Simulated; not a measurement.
# SrO2, BLYP: a self-consistent calculation at fixed positions

Program: an electronic-structure code (development build), plane waves with its own PAW datasets. The cell is a known structure type with other elements put in, at an estimated volume. It was generated, and needn't be a real material.

## Input

Lengths are in Å, energies in eV and positions fractional. Keys for the starting density, mixing and convergence are left out.

```yaml
crystal:
  lattice:
    - [0.0, 2.727637, 2.727637]
    - [2.727637, 0.0, 2.727637]
    - [2.727637, 2.727637, 0.0]
  atoms:
    - { symbol: Sr, position: [0.0, 0.0, 0.0] }
    - { symbol: O, position: [0.25, 0.25, 0.25] }
    - { symbol: O, position: [0.75, 0.75, 0.75] }
kpoints:
  mp_grid: { grid: [6, 6, 6], shift: [0.0, 0.0, 0.0] }
magnetization:
  spin_polarized: false
scf:
  occupations: { method: gaussian, width: 0.0265 }
  lower_state_search: "off"
hamiltonian:
  pseudopotentials: { kind: paw }
  xc: blyp
basis:
  ecutwfc: 420
```

## Result

- Free energy: -4693.4617 eV per cell, -1564.4872 eV per atom (its zero depends on the PAW datasets)
- Energy extrapolated to zero smearing: -4693.4607 eV per cell
- Valence electrons: 22
- k-points at the start of the run: 16
- Spin: not polarised

Electrons near each atom are the smooth valence density's integral over a sphere (radii in Å: Sr 1.40, O 0.95). The spheres may overlap, only waves up to 11 Å⁻¹ are summed, and the values aren't ionic charges.

| Atom | Electrons |
|---|---|
| Sr 1 | 8.41 |
| O 2 | 5.48 |
| O 3 | 5.48 |

Long-wave Fourier components of the smooth valence density, as the integral over the cell of the density times exp(-iG·r), in electrons:

| h k l | d, Å | Re | Im |
|---|---|---|---|
| 0 1 0 | 3.150 | 5.02 | 0.00 |
| 1 0 0 | 3.150 | 5.02 | 0.00 |
| 0 0 1 | 3.150 | 5.02 | 0.00 |
| 1 1 1 | 3.150 | 5.02 | 0.00 |
| 0 1 1 | 2.728 | -4.13 | 0.00 |
| 1 0 1 | 2.728 | -4.13 | 0.00 |
| 1 1 0 | 2.728 | -4.13 | 0.00 |
| 0 1 -1 | 1.929 | 7.76 | 0.00 |
| 1 0 -1 | 1.929 | 7.76 | 0.00 |
| 1 1 2 | 1.929 | 7.76 | 0.00 |
| 1 2 1 | 1.929 | 7.76 | 0.00 |
| 1 -1 0 | 1.929 | 7.76 | 0.00 |
| 2 1 1 | 1.929 | 7.76 | 0.00 |
| 0 2 1 | 1.645 | 1.23 | 0.00 |

This state isn't known to be the ground state.
